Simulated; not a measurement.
# Cu6As2Se8, PBE: a self-consistent calculation at fixed positions

Program: an electronic-structure code (development build), plane waves with its own PAW datasets. The cell is a known structure type with other elements put in, then strained and with its atoms displaced. It was generated, and needn't be a real material.

## Input

Lengths are in Å, energies in eV and positions fractional. Keys for the starting density, mixing and convergence are left out.

```yaml
crystal:
  lattice:
    - [7.732695, 0.003971, -0.021236]
    - [0.00345, 6.53204, 0.000467]
    - [-0.01764, 0.000447, 6.48975]
  atoms:
    - { symbol: Cu, position: [0.989196, 0.149783, 0.492302] }
    - { symbol: Cu, position: [0.508961, 0.826639, 0.00972] }
    - { symbol: Cu, position: [0.232358, 0.324455, 0.999796] }
    - { symbol: Cu, position: [0.243986, 0.681591, 0.516277] }
    - { symbol: Cu, position: [0.738312, 0.308237, 0.975907] }
    - { symbol: Cu, position: [0.734069, 0.672258, 0.48369] }
    - { symbol: As, position: [0.987761, 0.83794, 0.979775] }
    - { symbol: As, position: [0.477605, 0.191615, 0.506055] }
    - { symbol: Se, position: [0.000892, 0.815405, 0.665808] }
    - { symbol: Se, position: [0.503538, 0.162659, 0.156463] }
    - { symbol: Se, position: [0.006487, 0.161357, 0.118887] }
    - { symbol: Se, position: [0.486596, 0.872968, 0.617047] }
    - { symbol: Se, position: [0.268738, 0.328366, 0.607353] }
    - { symbol: Se, position: [0.248012, 0.657859, 0.111861] }
    - { symbol: Se, position: [0.740719, 0.33774, 0.630875] }
    - { symbol: Se, position: [0.765654, 0.68733, 0.14356] }
kpoints:
  mp_grid: { grid: [3, 3, 3], shift: [0.0, 0.5, 0.5] }
magnetization:
  spin_polarized: false
scf:
  occupations: { method: fermi_dirac }
  lower_state_search: "off"
hamiltonian:
  pseudopotentials: { kind: paw }
  xc: pbe
basis:
  ecutwfc: 420
```

## Result

- Free energy: -93213.6908 eV per cell, -5825.8557 eV per atom (its zero depends on the PAW datasets)
- Energy extrapolated to zero smearing: -93213.6813 eV per cell
- Valence electrons: 272
- k-points at the start of the run: 14
- Spin: not polarised

Electrons near each atom are the smooth valence density's integral over a sphere (radii in Å: Cu 1.40, As 1.40, Se 1.40). The spheres may overlap, only waves up to 11 Å⁻¹ are summed, and the values aren't ionic charges.

| Atom | Electrons |
|---|---|
| Cu 1 | 18.46 |
| Cu 2 | 18.61 |
| Cu 3 | 18.77 |
| Cu 4 | 18.66 |
| Cu 5 | 18.65 |
| Cu 6 | 18.70 |
| As 7 | 14.70 |
| As 8 | 15.01 |
| Se 9 | 15.55 |
| Se 10 | 15.24 |
| Se 11 | 15.31 |
| Se 12 | 15.29 |
| Se 13 | 15.65 |
| Se 14 | 15.13 |
| Se 15 | 15.23 |
| Se 16 | 15.32 |

Long-wave Fourier components of the smooth valence density, as its integral over the cell times exp(-iG·r), in electrons:

| h k l | d, Å | Re | Im |
|---|---|---|---|
| 1 0 0 | 7.733 | -1.34 | -0.25 |
| 0 1 0 | 6.532 | 3.68 | -0.92 |
| 0 0 1 | 6.490 | -0.56 | 2.15 |
| 1 1 0 | 4.992 | -0.90 | 0.54 |
| 1 -1 0 | 4.987 | 2.82 | 3.96 |
| 1 0 -1 | 4.984 | -1.02 | -0.98 |
| 1 0 1 | 4.958 | 2.96 | 5.77 |
| 0 1 1 | 4.604 | 1.59 | -5.90 |
| 0 1 -1 | 4.604 | 1.39 | -4.20 |
| 1 1 -1 | 3.964 | 1.21 | -7.91 |
| 1 -1 -1 | 3.962 | -12.0 | 17.0 |
| 1 1 1 | 3.950 | -7.47 | 12.4 |
| 1 -1 1 | 3.948 | 3.53 | 1.48 |
| 2 0 0 | 3.866 | -8.85 | -1.00 |

This state isn't known to be the ground state.
